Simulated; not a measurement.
# Se4SnCdCu2, a composed functional: a self-consistent calculation at fixed positions

Program: an electronic-structure code (development build), plane waves with its own PAW datasets. The cell is a slab in vacuum. It was generated, and needn't be a real material.

## Input

Lengths are in Å, energies in eV and positions fractional. Keys for the starting density, mixing and convergence are left out.

```yaml
crystal:
  lattice:
    - [6.745425, 0.0, 0.0]
    - [-2.296331, 6.649216, 0.0]
    - [0.0, 0.0, 19.26663528]
  atoms:
    - { symbol: Se, position: [0.040823, 0.768482, 0.55520797] }
    - { symbol: Se, position: [0.472339, 0.757661, 0.44117719] }
    - { symbol: Se, position: [0.507215, 0.227566, 0.55425547] }
    - { symbol: Se, position: [0.986862, 0.251491, 0.45059624] }
    - { symbol: Sn, position: [0.145105, 0.140218, 0.55299764] }
    - { symbol: Cd, position: [0.630581, 0.624626, 0.55882281] }
    - { symbol: Cu, position: [0.615145, 0.117961, 0.45380218], spin: 1.0 }
    - { symbol: Cu, position: [0.124267, 0.610865, 0.45168105], spin: 1.0 }
kpoints:
  mp_grid: { grid: [3, 3, 1], shift: [0.0, 0.0, 0.0] }
magnetization:
  spin_polarized: true
scf:
  occupations: { method: fermi_dirac }
hamiltonian:
  pseudopotentials: { kind: paw }
  xc: { exchange: { slater: 0.77, pbe: 0.23 }, correlation: pbe }
efield:
  axis: 3
  dipole_correction: true
basis:
  ecutwfc: 420
```

## Result

- Free energy: -48561.9841 eV per cell, -6070.2480 eV per atom (its zero depends on the PAW datasets)
- Energy extrapolated to zero smearing: -48561.9349 eV per cell
- Valence electrons: 136
- k-points at the start of the run: 5
- Spin: collinear, with every site's spin moment under 0.01 μB

Electrons near each atom are the smooth valence density's integral over a sphere (radii in Å: Se 1.40, Sn 1.40, Cd 1.40, Cu 1.40). The spheres may overlap, only waves up to 11 Å⁻¹ are summed, and the values aren't ionic charges.

| Atom | Electrons |
|---|---|
| Se 1 | 15.03 |
| Se 2 | 14.99 |
| Se 3 | 15.18 |
| Se 4 | 15.04 |
| Sn 5 | 12.45 |
| Cd 6 | 18.63 |
| Cu 7 | 18.52 |
| Cu 8 | 18.54 |

Long-wave Fourier components of the smooth valence density, as its integral over the cell times exp(-iG·r), in electrons:

| h k l | d, Å | Re | Im |
|---|---|---|---|
| 0 0 1 | 19.267 | -127 | 0.68 |
| 0 0 2 | 9.633 | 102 | -0.48 |
| 0 1 0 | 6.649 | -1.26 | 2.93 |
| 0 0 3 | 6.422 | -67.1 | -1.04 |
| 1 0 0 | 6.376 | -5.88 | -1.49 |
| 0 1 1 | 6.285 | 0.23 | -2.97 |
| 0 1 -1 | 6.285 | 1.86 | -1.54 |
| 1 0 1 | 6.053 | 3.68 | 0.17 |
| 1 0 -1 | 6.053 | 6.73 | 2.64 |
| 1 -1 0 | 5.606 | -14.7 | 0.18 |
| 0 1 2 | 5.472 | 1.24 | 1.70 |
| 0 1 -2 | 5.472 | -2.10 | -0.89 |
| 1 -1 1 | 5.383 | 33.7 | 19.6 |
| 1 -1 -1 | 5.383 | -4.86 | -20.1 |

This state isn't known to be the ground state.
